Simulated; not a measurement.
# Tl2Au2Cl2Se6, a composed functional: a self-consistent calculation at fixed positions

Program: an electronic-structure code (development build), plane waves with its own PAW datasets. The cell is a known structure type with other elements put in, at an estimated volume. It was generated, and needn't be a real material.

## Input

Lengths are in Å, energies in eV and positions fractional. Keys for the starting density, mixing and convergence are left out.

```yaml
crystal:
  lattice:
    - [6.189347, 3.624361, 0.0]
    - [6.189347, -3.624361, 0.0]
    - [-1.95859, -3.624361, -7.275597]
  atoms:
    - { symbol: Tl, position: [0.0527, 0.28499, 0.76771] }
    - { symbol: Tl, position: [0.9473, 0.71501, 0.23229] }
    - { symbol: Au, position: [0.2386, 0.7614, 0.0] }
    - { symbol: Au, position: [0.7614, 0.2386, 0.0] }
    - { symbol: Cl, position: [0.3787, 0.0303, 0.3484] }
    - { symbol: Cl, position: [0.6213, 0.9697, 0.6516] }
    - { symbol: Se, position: [0.42261, 0.2355, 0.18711] }
    - { symbol: Se, position: [0.57739, 0.7645, 0.81289] }
    - { symbol: Se, position: [0.99352, 0.80697, 0.67271] }
    - { symbol: Se, position: [0.52032, 0.67919, 0.32729] }
    - { symbol: Se, position: [0.00648, 0.19303, 0.32729] }
    - { symbol: Se, position: [0.47968, 0.32081, 0.67271] }
kpoints:
  mp_grid: { grid: [4, 3, 3], shift: [0.0, 0.5, 0.0] }
magnetization:
  spin_polarized: false
scf:
  occupations: { method: fermi_dirac }
  lower_state_search: "off"
hamiltonian:
  pseudopotentials: { kind: paw }
  xc: { exchange: { b88: 0.22, pbe: 0.78 }, correlation: pbe }
basis:
  ecutwfc: 420
```

## Result

- Free energy: -84208.0928 eV per cell, -7017.3411 eV per atom (its zero depends on the PAW datasets)
- Energy extrapolated to zero smearing: -84208.0199 eV per cell
- Valence electrons: 174
- k-points at the start of the run: 19
- Spin: not polarised

Electrons near each atom are the smooth valence density's integral over a sphere (radii in Å: Tl 1.40, Au 1.40, Cl 1.28, Se 1.40). The spheres may overlap, only waves up to 11 Å⁻¹ are summed, and the values aren't ionic charges.

| Atom | Electrons |
|---|---|
| Tl 1 | 11.12 |
| Tl 2 | 11.12 |
| Au 3 | 17.82 |
| Au 4 | 17.82 |
| Cl 5 | 6.53 |
| Cl 6 | 6.53 |
| Se 7 | 14.91 |
| Se 8 | 14.91 |
| Se 9 | 15.00 |
| Se 10 | 15.00 |
| Se 11 | 15.00 |
| Se 12 | 15.00 |

Long-wave Fourier components of the smooth valence density, as its integral over the cell times exp(-iG·r), in electrons:

| h k l | d, Å | Re | Im |
|---|---|---|---|
| 0 0 1 | 7.276 | 14.0 | 0.00 |
| 0 1 0 | 6.001 | 9.24 | 0.00 |
| 1 0 -1 | 6.001 | 9.24 | 0.00 |
| 1 1 0 | 5.977 | 14.6 | 0.00 |
| 0 1 1 | 5.444 | -10.5 | 0.00 |
| 1 0 0 | 5.444 | -10.5 | 0.00 |
| 1 1 -1 | 5.351 | 34.8 | 0.00 |
| 1 1 1 | 4.122 | 7.54 | 0.00 |
| 0 1 -1 | 4.097 | 6.53 | 0.00 |
| 1 0 -2 | 4.097 | 6.53 | 0.00 |
| 0 0 2 | 3.638 | -36.0 | 0.00 |
| 1 -1 -1 | 3.624 | -26.0 | 0.00 |
| 1 0 1 | 3.592 | -9.07 | 0.00 |
| 0 1 2 | 3.592 | -9.07 | 0.00 |

This state isn't known to be the ground state.
